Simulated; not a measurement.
# O2Yb2F2, r2SCAN with spin-orbit coupling: a self-consistent calculation at fixed positions

Program: an electronic-structure code (development build), plane waves with its own PAW datasets. The cell is a known structure type with other elements put in, then strained and with its atoms displaced. It was generated, and needn't be a real material.

## Input

Lengths are in Å, energies in eV and positions fractional. Keys for the starting density, mixing and convergence are left out.

```yaml
crystal:
  lattice:
    - [1.93423, 3.261442, -0.004381]
    - [-1.960124, 3.276392, 0.031023]
    - [-0.050009, -2.153801, 6.324914]
  atoms:
    - { symbol: O, position: [0.102291, 0.128215, 0.366993] }
    - { symbol: O, position: [0.85471, 0.890018, 0.642421] }
    - { symbol: Yb, position: [0.265345, 0.238633, 0.730497], spin: 1, spin_axis: [-0.66771, -0.66538, 0.33382] }
    - { symbol: Yb, position: [0.712945, 0.774323, 0.276263], spin: 1, spin_axis: [-0.66771, -0.66538, 0.33382] }
    - { symbol: F, position: [0.35224, 0.387709, 0.101635] }
    - { symbol: F, position: [0.637216, 0.617318, 0.894709] }
kpoints:
  mp_grid: { grid: [6, 5, 3], shift: [0.0, 0.0, 0.0] }
magnetization:
  noncollinear: true
  spin_orbit: true
scf:
  occupations: { method: fermi_dirac }
hamiltonian:
  pseudopotentials: { kind: paw_fr }
  xc: r2scan
basis:
  ecutwfc: 500
```

## Result

- Free energy: -30332.1719 eV per cell, -5055.3620 eV per atom (its zero depends on the PAW datasets)
- Energy extrapolated to zero smearing: -30332.1526 eV per cell
- Valence electrons: 74
- k-points at the start of the run: 90
- Spin: spinor wavefunctions
- Total spin moment of the cell: about (-1.2, -1.2, 0.6) μB

Electrons near each atom are the smooth valence density's integral over a sphere (radii in Å: O 0.95, Yb 1.40, F 0.96). The spheres may overlap, only waves up to 11 Å⁻¹ are summed, and the values aren't ionic charges. The spin moments are the program's own, under a smooth weight round each atom that overlaps its neighbours', so an atom can show some of a neighbour's spin and they needn't add up to the total.

| Atom | Electrons | Spin moment (x, y, z), μB |
|---|---|---|
| O 1 | 5.74 | -0.05, -0.05, 0.03 |
| O 2 | 5.75 | -0.06, -0.06, 0.03 |
| Yb 3 | 21.93 | -0.56, -0.56, 0.28 |
| Yb 4 | 21.89 | -0.54, -0.54, 0.27 |
| F 5 | 6.77 | -0.02, -0.02, 0.01 |
| F 6 | 6.77 | -0.02, -0.02, 0.01 |

Long-wave Fourier components of the smooth valence density, as the integral over the cell of the density times exp(-iG·r), in electrons:

| h k l | d, Å | Re | Im |
|---|---|---|---|
| 0 0 1 | 6.333 | -2.99 | 0.48 |
| 0 1 0 | 3.317 | 2.34 | -0.43 |
| 1 0 0 | 3.277 | -5.88 | 0.33 |
| 1 1 -1 | 3.217 | 6.32 | 1.04 |
| 0 0 2 | 3.166 | -30.7 | 1.53 |
| 1 0 -1 | 3.157 | -31.4 | -2.75 |
| 0 1 -1 | 3.145 | -35.3 | 0.70 |
| 1 1 0 | 3.099 | -33.2 | -0.89 |
| 0 1 1 | 2.767 | 10.7 | -1.06 |
| 1 0 1 | 2.714 | 11.9 | 0.08 |
| 1 1 -2 | 2.683 | 10.1 | 0.91 |
| 1 0 -2 | 2.521 | 12.0 | 0.21 |
| 0 1 -2 | 2.491 | 3.06 | -0.17 |
| 1 1 1 | 2.488 | 1.97 | -0.12 |

This state isn't known to be the ground state.
